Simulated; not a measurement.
# Zn4Na4Re6, a composed functional: a self-consistent calculation at fixed positions

Program: an electronic-structure code (development build), plane waves with its own PAW datasets. The cell is a known structure type with other elements put in, at an estimated volume. It was generated, and needn't be a real material.

## Input

Lengths are in Å, energies in eV and positions fractional. Keys for the starting density, mixing and convergence are left out.

```yaml
crystal:
  lattice:
    - [6.17007765, 0.0, 0.0]
    - [0.0, 6.31001833, 0.0]
    - [-2.88665262, 0.0, 5.53341518]
  atoms:
    - { symbol: Zn, position: [0.335, 0.122, 0.073] }
    - { symbol: Zn, position: [0.665, 0.622, 0.427] }
    - { symbol: Zn, position: [0.665, 0.878, 0.927] }
    - { symbol: Zn, position: [0.335, 0.378, 0.573] }
    - { symbol: Na, position: [0.152, 0.846, 0.411] }
    - { symbol: Na, position: [0.848, 0.346, 0.089] }
    - { symbol: Na, position: [0.848, 0.154, 0.589] }
    - { symbol: Na, position: [0.152, 0.654, 0.911] }
    - { symbol: Re, position: [0.372, 0.425, 0.247] }
    - { symbol: Re, position: [0.628, 0.925, 0.253] }
    - { symbol: Re, position: [0.628, 0.575, 0.753] }
    - { symbol: Re, position: [0.372, 0.075, 0.747] }
    - { symbol: Re, position: [0.0, 0.0, 0.0] }
    - { symbol: Re, position: [0.0, 0.5, 0.5] }
kpoints:
  mp_grid: { grid: [4, 3, 3], shift: [0.0, 0.5, 0.0] }
magnetization:
  spin_polarized: false
scf:
  occupations: { method: fermi_dirac }
  lower_state_search: "off"
hamiltonian:
  pseudopotentials: { kind: paw }
  xc: { exchange: rpw86, correlation: pbe }
basis:
  ecutwfc: 420
```

## Result

- Free energy: -84980.7902 eV per cell, -6070.0564 eV per atom (its zero depends on the PAW datasets)
- Energy extrapolated to zero smearing: -84980.4518 eV per cell
- Valence electrons: 174
- k-points at the start of the run: 14
- Spin: not polarised

Electrons near each atom are the smooth valence density's integral over a sphere (radii in Å: Zn 1.40, Na 1.40, Re 1.40). The spheres may overlap, only waves up to 11 Å⁻¹ are summed, and the values aren't ionic charges.

| Atom | Electrons |
|---|---|
| Zn 1 | 13.70 |
| Zn 2 | 13.70 |
| Zn 3 | 13.70 |
| Zn 4 | 13.70 |
| Na 5 | 8.97 |
| Na 6 | 8.97 |
| Na 7 | 8.97 |
| Na 8 | 8.97 |
| Re 9 | 14.17 |
| Re 10 | 14.17 |
| Re 11 | 14.17 |
| Re 12 | 14.17 |
| Re 13 | 14.18 |
| Re 14 | 14.18 |

Long-wave Fourier components of the smooth valence density, as its integral over the cell times exp(-iG·r), in electrons:

| h k l | d, Å | Re | Im |
|---|---|---|---|
| 1 0 0 | 5.470 | -12.5 | 0.00 |
| 0 1 1 | 4.160 | 32.0 | 0.00 |
| 0 1 -1 | 4.160 | 32.0 | 0.00 |
| 1 1 0 | 4.133 | -17.2 | 0.00 |
| 1 -1 0 | 4.133 | 17.2 | 0.00 |
| 1 1 -1 | 4.061 | -8.58 | 0.00 |
| 1 -1 -1 | 4.061 | -8.58 | 0.00 |
| 0 2 0 | 3.155 | 29.2 | 0.00 |
| 1 0 -2 | 3.117 | 41.6 | 0.00 |
| 1 1 1 | 2.866 | 2.53 | 0.00 |
| 1 -1 1 | 2.866 | 2.53 | 0.00 |
| 1 1 -2 | 2.795 | 7.59 | 0.00 |
| 1 -1 -2 | 2.795 | -7.59 | 0.00 |
| 2 1 -1 | 2.770 | 34.3 | 0.00 |

This state isn't known to be the ground state.
